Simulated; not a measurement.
# Ga2Co2, PBEsol with spin-orbit coupling: a self-consistent calculation at fixed positions

Program: an electronic-structure code (development build), plane waves with its own PAW datasets. The cell is a known structure type with other elements put in, at an estimated volume, with no exact symmetry. It was generated, and needn't be a real material.

## Input

Lengths are in Å, energies in eV and positions fractional. Keys for the starting density, mixing and convergence are left out.

```yaml
crystal:
  lattice:
    - [0.014649, 2.830993, 2.897337]
    - [2.77464, 0.063973, 2.848013]
    - [2.818083, 2.825113, 0.02053]
  atoms:
    - { symbol: Ga, position: [0.176308, 0.366853, 0.205376] }
    - { symbol: Ga, position: [0.772155, 0.758658, 0.632242] }
    - { symbol: Co, position: [0.432244, 0.532514, 0.525648], spin: 2.09, spin_axis: [0.0, 0.0, 1.0] }
    - { symbol: Co, position: [0.02891, 0.985442, 0.045269], spin: 2.09, spin_axis: [0.86603, 0.0, 0.5] }
kpoints:
  mp_grid: { grid: [6, 6, 6], shift: [0.5, 0.5, 0.5] }
magnetization:
  noncollinear: true
  spin_orbit: true
scf:
  occupations: { method: fermi_dirac }
hamiltonian:
  pseudopotentials: { kind: paw_fr }
  xc: pbesol
basis:
  ecutwfc: 420
```

## Result

The moments were held by a constraint that the input above leaves out: spin_locking {"lock_directions": true}.

- Free energy: -17671.2100 eV per cell, -4417.8025 eV per atom (its zero depends on the PAW datasets)
- Energy extrapolated to zero smearing: -17671.1723 eV per cell
- Valence electrons: 60
- k-points at the start of the run: 216
- Spin: spinor wavefunctions, with every site's spin moment under 0.01 μB

Electrons near each atom are the smooth valence density's integral over a sphere (radii in Å: Ga 1.40, Co 1.39). The spheres may overlap, only waves up to 11 Å⁻¹ are summed, and the values aren't ionic charges.

| Atom | Electrons |
|---|---|
| Ga 1 | 13.05 |
| Ga 2 | 13.24 |
| Co 3 | 17.28 |
| Co 4 | 17.69 |

Long-wave Fourier components of the smooth valence density, as its integral over the cell times exp(-iG·r), in electrons:

| h k l | d, Å | Re | Im |
|---|---|---|---|
| 1 1 1 | 3.289 | 3.99 | -4.28 |
| 1 0 0 | 3.265 | 6.57 | -6.98 |
| 0 0 1 | 3.258 | -4.12 | -3.74 |
| 0 1 0 | 3.190 | -5.56 | 6.33 |
| 1 1 0 | 2.862 | 7.15 | 5.77 |
| 1 0 1 | 2.795 | 9.02 | -13.3 |
| 0 1 1 | 2.788 | 8.76 | -8.45 |
| 2 1 1 | 2.025 | 29.3 | 5.34 |
| 1 0 -1 | 2.008 | 28.7 | 2.25 |
| 1 1 2 | 1.995 | 25.5 | 1.74 |
| 1 2 1 | 1.987 | 29.7 | -5.29 |
| 0 1 -1 | 1.975 | 26.6 | -7.59 |
| 1 -1 0 | 1.954 | 25.8 | 8.71 |
| 2 1 0 | 1.731 | -1.75 | -6.98 |
